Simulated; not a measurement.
# LuOs2O4, PBE: a self-consistent calculation at fixed positions

Program: an electronic-structure code (development build), plane waves with its own PAW datasets. The cell is a known structure type with other elements put in, at an estimated volume. It was generated, and needn't be a real material.

## Input

Lengths are in Å, energies in eV and positions fractional. Keys for the starting density, mixing and convergence are left out.

```yaml
crystal:
  lattice:
    - [3.502233, 0.0, 0.0]
    - [-1.751116, 3.033026, 0.0]
    - [0.0, -2.022014, 8.57762]
  atoms:
    - { symbol: Lu, position: [0.0, 0.0, 0.0] }
    - { symbol: Os, position: [0.21518, 0.43036, 0.64554] }
    - { symbol: Os, position: [0.78482, 0.56964, 0.35446] }
    - { symbol: O, position: [0.1281, 0.2562, 0.3843] }
    - { symbol: O, position: [0.8719, 0.7438, 0.6157] }
    - { symbol: O, position: [0.2926, 0.5852, 0.8778] }
    - { symbol: O, position: [0.7074, 0.4148, 0.1222] }
kpoints:
  mp_grid: { grid: [6, 6, 2], shift: [0.0, 0.5, 0.5] }
magnetization:
  spin_polarized: false
scf:
  occupations: { method: gaussian, width: 0.0893 }
  lower_state_search: "off"
hamiltonian:
  pseudopotentials: { kind: paw }
  xc: pbe
basis:
  ecutwfc: 420
```

## Result

- Free energy: -39767.4531 eV per cell, -5681.0647 eV per atom (its zero depends on the PAW datasets)
- Energy extrapolated to zero smearing: -39767.4422 eV per cell
- Valence electrons: 81
- k-points at the start of the run: 21
- Spin: not polarised

Electrons near each atom are the smooth valence density's integral over a sphere (radii in Å: Lu 1.40, Os 1.40, O 0.95). The spheres may overlap, only waves up to 11 Å⁻¹ are summed, and the values aren't ionic charges.

| Atom | Electrons |
|---|---|
| Lu 1 | 23.00 |
| Os 2 | 15.02 |
| Os 3 | 15.02 |
| O 4 | 5.74 |
| O 5 | 5.74 |
| O 6 | 5.77 |
| O 7 | 5.77 |

Long-wave Fourier components of the smooth valence density, as its integral over the cell times exp(-iG·r), in electrons:

| h k l | d, Å | Re | Im |
|---|---|---|---|
| 0 0 1 | 8.578 | 5.22 | 0.00 |
| 0 0 2 | 4.289 | 15.8 | 0.00 |
| 1 0 0 | 3.012 | 24.8 | 0.00 |
| 1 -1 0 | 3.012 | 24.8 | 0.00 |
| 0 1 -1 | 3.012 | 24.8 | 0.00 |
| 1 -1 1 | 2.952 | -7.10 | 0.00 |
| 1 0 -1 | 2.952 | -7.10 | 0.00 |
| 0 1 0 | 2.952 | -7.11 | 0.00 |
| 0 0 3 | 2.859 | 31.6 | 0.00 |
| 1 0 1 | 2.743 | 22.7 | 0.00 |
| 1 -1 -1 | 2.743 | 22.7 | 0.00 |
| 0 1 -2 | 2.743 | 22.7 | 0.00 |
| 1 0 -2 | 2.613 | 16.6 | 0.00 |
| 1 -1 2 | 2.613 | 16.6 | 0.00 |

This state isn't known to be the ground state.
